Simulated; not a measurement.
# Zr2Ir4, a composed functional: a self-consistent calculation at fixed positions

Program: an electronic-structure code (development build), plane waves with its own PAW datasets. The cell matches entry 1522490 of the Crystallography Open Database, at 1.021 times its volume per atom.

## Input

Lengths are in Å, energies in eV and positions fractional. Keys for the starting density, mixing and convergence are left out.

```yaml
crystal:
  lattice:
    - [0.0, 3.7047145, 3.7047145]
    - [3.7047145, 0.0, 3.7047145]
    - [3.7047145, 3.7047145, 0.0]
  atoms:
    - { symbol: Zr, position: [0.0, 0.0, 0.0] }
    - { symbol: Zr, position: [0.25, 0.25, 0.25] }
    - { symbol: Ir, position: [0.625, 0.625, 0.625] }
    - { symbol: Ir, position: [0.125, 0.625, 0.625] }
    - { symbol: Ir, position: [0.625, 0.625, 0.125] }
    - { symbol: Ir, position: [0.625, 0.125, 0.625] }
kpoints:
  mp_grid: { grid: [4, 4, 4], shift: [0.0, 0.0, 0.0] }
magnetization:
  spin_polarized: false
scf:
  occupations: { method: fermi_dirac }
  lower_state_search: "off"
hamiltonian:
  pseudopotentials: { kind: paw }
  xc: { exchange: { b88: 0.68, pbe: 0.32 }, correlation: vwn5 }
basis:
  ecutwfc: 420
```

## Result

- Free energy: -56692.2170 eV per cell, -9448.7028 eV per atom (its zero depends on the PAW datasets)
- Energy extrapolated to zero smearing: -56692.1169 eV per cell
- Valence electrons: 92
- k-points at the start of the run: 8
- Spin: not polarised

Electrons near each atom are the smooth valence density's integral over a sphere (radii in Å: Zr 1.40, Ir 1.40). The spheres may overlap, only waves up to 11 Å⁻¹ are summed, and the values aren't ionic charges.

| Atom | Electrons |
|---|---|
| Zr 1 | 10.00 |
| Zr 2 | 10.00 |
| Ir 3 | 16.28 |
| Ir 4 | 16.28 |
| Ir 5 | 16.28 |
| Ir 6 | 16.28 |

Long-wave Fourier components of the smooth valence density, as its integral over the cell times exp(-iG·r), in electrons:

| h k l | d, Å | Re | Im |
|---|---|---|---|
| 0 0 1 | 4.278 | -10.1 | 10.1 |
| 0 1 0 | 4.278 | -10.1 | 10.1 |
| 1 0 0 | 4.278 | -10.1 | 10.1 |
| 1 1 1 | 4.278 | -10.1 | -10.1 |
| 0 1 -1 | 2.620 | 9.79 | 0.00 |
| 1 0 -1 | 2.620 | 9.79 | 0.00 |
| 1 1 2 | 2.620 | 9.79 | 0.00 |
| 1 2 1 | 2.620 | 9.79 | 0.00 |
| 1 -1 0 | 2.620 | 9.79 | 0.00 |
| 2 1 1 | 2.620 | 9.79 | 0.00 |
| 0 1 2 | 2.234 | 13.7 | 13.7 |
| 0 2 1 | 2.234 | 13.7 | 13.7 |
| 1 0 2 | 2.234 | 13.7 | 13.7 |
| 1 1 -1 | 2.234 | 13.7 | -13.7 |

This state isn't known to be the ground state.
